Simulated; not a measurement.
# S4Gd2K2, r2SCAN: a self-consistent calculation at fixed positions

Program: an electronic-structure code (development build), plane waves with its own PAW datasets. The cell matches entry 2105801 of the Crystallography Open Database, at 0.968 times its volume per atom.

## Input

Lengths are in Å, energies in eV and positions fractional. Keys for the starting density, mixing and convergence are left out.

```yaml
crystal:
  lattice:
    - [2.01355994, -1.16252857, 14.44151002]
    - [-2.01355994, 1.16252857, 7.22075501]
    - [2.01355994, 3.48758571, 0.0]
  atoms:
    - { symbol: S, position: [0.23501, 0.23501, 0.0] }
    - { symbol: S, position: [0.73501, 0.23501, 0.5] }
    - { symbol: S, position: [0.26499, 0.76499, 0.5] }
    - { symbol: S, position: [0.76499, 0.76499, 0.0] }
    - { symbol: Gd, position: [0.0, 0.5, 0.5], spin: 7.0 }
    - { symbol: Gd, position: [0.5, 0.5, 0.0], spin: -7.0 }
    - { symbol: K, position: [0.0, 0.0, 0.0] }
    - { symbol: K, position: [0.5, 0.0, 0.5] }
kpoints:
  mp_grid: { grid: [3, 5, 5], shift: [0.5, 0.5, 0.5] }
magnetization:
  spin_polarized: true
scf:
  occupations: { method: fermi_dirac }
hamiltonian:
  pseudopotentials: { kind: paw }
  xc: r2scan
basis:
  ecutwfc: 500
```

## Result

- Free energy: -25417.8069 eV per cell, -3177.2259 eV per atom (its zero depends on the PAW datasets)
- Energy extrapolated to zero smearing: -25417.8069 eV per cell
- Valence electrons: 78
- k-points at the start of the run: 24
- Spin: collinear
- Total spin moment of the cell: about 0.0 μB

Electrons near each atom are the smooth valence density's integral over a sphere (radii in Å: S 1.32, Gd 1.40, K 1.40). The spheres may overlap, only waves up to 11 Å⁻¹ are summed, and the values aren't ionic charges. The spin moments are the program's own, from other spheres that don't overlap.

| Atom | Electrons | Spin moment, μB |
|---|---|---|
| S 1 | 5.45 | -0.01 |
| S 2 | 5.45 | 0.01 |
| S 3 | 5.45 | 0.01 |
| S 4 | 5.45 | -0.01 |
| Gd 5 | 15.66 | 6.96 |
| Gd 6 | 15.66 | -6.96 |
| K 7 | 7.87 | 0.00 |
| K 8 | 7.87 | 0.00 |

Long-wave Fourier components of the smooth valence density, as its integral over the cell times exp(-iG·r), in electrons:

| h k l | d, Å | Re | Im |
|---|---|---|---|
| 2 1 0 | 7.221 | -22.0 | 0.00 |
| 4 2 0 | 3.610 | 23.5 | 0.00 |
| 0 1 0 | 3.443 | -10.4 | 0.00 |
| 1 0 -1 | 3.443 | -10.4 | 0.00 |
| 1 0 1 | 3.443 | -10.4 | 0.00 |
| 2 0 0 | 3.320 | 21.0 | 0.00 |
| 1 1 -1 | 3.320 | 21.0 | 0.00 |
| 1 1 1 | 3.320 | 21.0 | 0.00 |
| 2 2 0 | 2.932 | 40.0 | 0.00 |
| 3 1 -1 | 2.932 | 40.0 | 0.00 |
| 3 1 1 | 2.932 | 40.0 | 0.00 |
| 4 1 0 | 2.717 | -5.76 | 0.00 |
| 3 2 1 | 2.717 | -5.76 | 0.00 |
| 3 2 -1 | 2.717 | -5.76 | 0.00 |

This state isn't known to be the ground state.
